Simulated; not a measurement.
# V6Rh2, r2SCAN: a self-consistent calculation at fixed positions

Program: an electronic-structure code (development build), plane waves with its own PAW datasets. The cell is a known structure type with other elements put in, at an estimated volume. It was generated, and needn't be a real material.

## Input

Lengths are in Å, energies in eV and positions fractional. Keys for the starting density, mixing and convergence are left out.

```yaml
crystal:
  lattice:
    - [4.787552, 0.0, 0.0]
    - [0.0, 4.787552, 0.0]
    - [0.0, 0.0, 4.787552]
  atoms:
    - { symbol: V, position: [0.25, 0.0, 0.5] }
    - { symbol: V, position: [0.5, 0.75, 0.0] }
    - { symbol: V, position: [0.75, 0.0, 0.5] }
    - { symbol: V, position: [0.5, 0.25, 0.0] }
    - { symbol: V, position: [0.0, 0.5, 0.75] }
    - { symbol: V, position: [0.0, 0.5, 0.25] }
    - { symbol: Rh, position: [0.0, 0.0, 0.0] }
    - { symbol: Rh, position: [0.5, 0.5, 0.5] }
kpoints:
  mp_grid: { grid: [4, 4, 4], shift: [0.5, 0.5, 0.5] }
magnetization:
  spin_polarized: true
  magnetic_field: 2.69
scf:
  occupations: { method: fermi_dirac }
hamiltonian:
  pseudopotentials: { kind: paw }
  xc: r2scan
basis:
  ecutwfc: 500
```

## Result

- Free energy: -30335.8317 eV per cell, -3791.9790 eV per atom (its zero depends on the PAW datasets)
- Energy extrapolated to zero smearing: -30335.7236 eV per cell
- Valence electrons: 112
- k-points at the start of the run: 4
- Spin: collinear, with every site's spin moment under 0.01 μB

Electrons near each atom are the smooth valence density's integral over a sphere (radii in Å: V 1.40, Rh 1.40). The spheres may overlap, only waves up to 11 Å⁻¹ are summed, and the values aren't ionic charges.

| Atom | Electrons |
|---|---|
| V 1 | 12.45 |
| V 2 | 12.45 |
| V 3 | 12.45 |
| V 4 | 12.45 |
| V 5 | 12.45 |
| V 6 | 12.45 |
| Rh 7 | 16.57 |
| Rh 8 | 16.57 |

Long-wave Fourier components of the smooth valence density, as its integral over the cell times exp(-iG·r), in electrons:

| h k l | d, Å | Re | Im |
|---|---|---|---|
| 0 1 1 | 3.385 | 5.33 | 0.00 |
| 0 1 -1 | 3.385 | 5.33 | 0.00 |
| 1 0 1 | 3.385 | 5.33 | 0.00 |
| 1 0 -1 | 3.385 | 5.33 | 0.00 |
| 1 1 0 | 3.385 | 5.33 | 0.00 |
| 1 -1 0 | 3.385 | 5.33 | 0.00 |
| 0 0 2 | 2.394 | 30.9 | 0.00 |
| 0 2 0 | 2.394 | 30.9 | 0.00 |
| 2 0 0 | 2.394 | 30.9 | 0.00 |
| 0 1 2 | 2.141 | 24.3 | 0.00 |
| 0 1 -2 | 2.141 | 24.3 | 0.00 |
| 0 2 1 | 2.141 | -24.3 | 0.00 |
| 0 2 -1 | 2.141 | -24.3 | 0.00 |
| 1 0 2 | 2.141 | -24.3 | 0.00 |

This state isn't known to be the ground state.
